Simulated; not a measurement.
# Co2Ba2S2O2, r2SCAN with spin-orbit coupling: a self-consistent calculation at fixed positions

Program: an electronic-structure code (development build), plane waves with its own PAW datasets. The cell is a known structure type with other elements put in, at an estimated volume. It was generated, and needn't be a real material.

## Input

Lengths are in Å, energies in eV and positions fractional. Keys for the starting density, mixing and convergence are left out.

```yaml
crystal:
  lattice:
    - [2.038861, 3.531409, 0.0]
    - [-2.038861, 3.531409, 0.0]
    - [0.0, 0.0, 12.334565]
  atoms:
    - { symbol: Co, position: [0.0, 0.0, 0.44016], spin: 3, spin_axis: [0.0, 0.0, 1.0] }
    - { symbol: Co, position: [0.0, 0.0, 0.94016], spin: -3, spin_axis: [0.0, 0.0, 1.0] }
    - { symbol: Ba, position: [0.33333, 0.33334, 0.70707] }
    - { symbol: Ba, position: [0.66667, 0.66666, 0.20707] }
    - { symbol: S, position: [0.66667, 0.66666, 0.52821] }
    - { symbol: S, position: [0.33333, 0.33334, 0.02821] }
    - { symbol: O, position: [0.0, 0.0, 0.2756] }
    - { symbol: O, position: [0.0, 0.0, 0.7756] }
kpoints:
  mp_grid: { grid: [5, 5, 2], shift: [0.0, 0.0, 0.5] }
magnetization:
  noncollinear: true
  spin_orbit: true
scf:
  occupations: { method: fermi_dirac, width: 0.0531 }
hamiltonian:
  pseudopotentials: { kind: paw_fr }
  xc: r2scan
basis:
  ecutwfc: 500
```

## Result

- Free energy: -25118.1420 eV per cell, -3139.7677 eV per atom (its zero depends on the PAW datasets)
- Energy extrapolated to zero smearing: -25118.1420 eV per cell
- Valence electrons: 78
- k-points at the start of the run: 7
- Spin: spinor wavefunctions
- Total spin moment of the cell: about (0.0, 0.0, 0.0) μB

Electrons near each atom are the smooth valence density's integral over a sphere (radii in Å: Co 1.39, Ba 1.40, S 1.32, O 0.95). The spheres may overlap, only waves up to 11 Å⁻¹ are summed, and the values aren't ionic charges. The spin moments are the program's own, under a smooth weight round each atom that overlaps its neighbours', so an atom can show some of a neighbour's spin and they needn't add up to the total.

| Atom | Electrons | Spin moment (x, y, z), μB |
|---|---|---|
| Co 1 | 15.95 | 0.00, 0.00, 2.48 |
| Co 2 | 15.95 | 0.00, 0.00, -2.48 |
| Ba 3 | 7.46 | 0.00, 0.00, 0.00 |
| Ba 4 | 7.46 | 0.00, 0.00, 0.00 |
| S 5 | 5.32 | 0.00, 0.00, 0.14 |
| S 6 | 5.32 | 0.00, 0.00, -0.14 |
| O 7 | 5.66 | 0.00, 0.00, 0.19 |
| O 8 | 5.66 | 0.00, 0.00, -0.19 |

Long-wave Fourier components of the smooth valence density, as its integral over the cell times exp(-iG·r), in electrons:

| h k l | d, Å | Re | Im |
|---|---|---|---|
| 0 0 2 | 6.167 | 8.42 | 13.7 |
| 0 1 0 | 3.531 | 28.9 | 0.00 |
| 1 0 0 | 3.531 | 28.9 | 0.00 |
| 1 1 0 | 3.531 | 28.9 | 0.00 |
| 0 1 1 | 3.395 | 6.14 | -3.56 |
| 0 1 -1 | 3.395 | -6.14 | -3.56 |
| 1 0 1 | 3.395 | 6.14 | -3.56 |
| 1 0 -1 | 3.395 | -6.14 | -3.56 |
| 1 1 1 | 3.395 | -6.14 | 3.56 |
| 1 1 -1 | 3.395 | 6.14 | 3.56 |
| 0 0 4 | 3.084 | 17.0 | 22.4 |
| 0 1 2 | 3.065 | 9.99 | 22.9 |
| 0 1 -2 | 3.065 | 9.99 | -22.9 |
| 1 0 2 | 3.065 | 9.99 | 22.9 |

This state isn't known to be the ground state.
